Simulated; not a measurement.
# NiFe, PBE0: a self-consistent calculation at fixed positions

Program: an electronic-structure code (development build), plane waves with its own PAW datasets. The cell is a known structure type with other elements put in, at an estimated volume. It was generated, and needn't be a real material.

## Input

Lengths are in Å, energies in eV and positions fractional. Keys for the starting density, mixing and convergence are left out.

```yaml
crystal:
  lattice:
    - [2.55409823, 0.0, 0.0]
    - [0.0, 2.55409823, 0.0]
    - [0.0, 0.0, 2.55409823]
  atoms:
    - { symbol: Ni, position: [0.5, 0.5, 0.5], spin: 2.0 }
    - { symbol: Fe, position: [0.0, 0.0, 0.0], spin: -4.0 }
kpoints:
  mp_grid: { grid: [7, 7, 7], shift: [0, 0, 0] }
magnetization:
  spin_polarized: true
scf:
  occupations: { method: gaussian, width: 0.0271 }
hamiltonian:
  pseudopotentials: { kind: paw }
  xc: pbe0
basis:
  ecutwfc: 420
```

## Result

- Free energy: -10315.1254 eV per cell, -5157.5627 eV per atom (its zero depends on the PAW datasets)
- Energy extrapolated to zero smearing: -10315.1254 eV per cell
- Valence electrons: 34
- k-points at the start of the run: 20
- Spin: collinear
- Total spin moment of the cell: about -3.5 μB

Electrons near each atom are the smooth valence density's integral over a sphere (radii in Å: Ni 1.38, Fe 1.40). The spheres may overlap, only waves up to 11 Å⁻¹ are summed, and the values aren't ionic charges. The spin moments are the program's own, from other spheres that don't overlap.

| Atom | Electrons | Spin moment, μB |
|---|---|---|
| Ni 1 | 19.23 | -0.90 |
| Fe 2 | 17.16 | -2.80 |

Long-wave Fourier components of the smooth valence density, as the integral over the cell of the density times exp(-iG·r), in electrons:

| h k l | d, Å | Re | Im |
|---|---|---|---|
| 0 0 1 | 2.554 | -2.20 | 0.00 |
| 0 1 0 | 2.554 | -2.16 | 0.00 |
| 1 0 0 | 2.554 | -2.20 | 0.00 |
| 0 1 1 | 1.806 | 17.0 | 0.00 |
| 0 1 -1 | 1.806 | 17.0 | 0.00 |
| 1 0 1 | 1.806 | 17.1 | 0.00 |
| 1 0 -1 | 1.806 | 17.1 | 0.00 |
| 1 1 0 | 1.806 | 17.0 | 0.00 |
| 1 -1 0 | 1.806 | 17.0 | 0.00 |
| 1 1 1 | 1.475 | -1.86 | 0.00 |
| 1 1 -1 | 1.475 | -1.86 | 0.00 |
| 1 -1 1 | 1.475 | -1.86 | 0.00 |
| 1 -1 -1 | 1.475 | -1.86 | 0.00 |
| 0 0 2 | 1.277 | 10.8 | 0.00 |

This state isn't known to be the ground state.
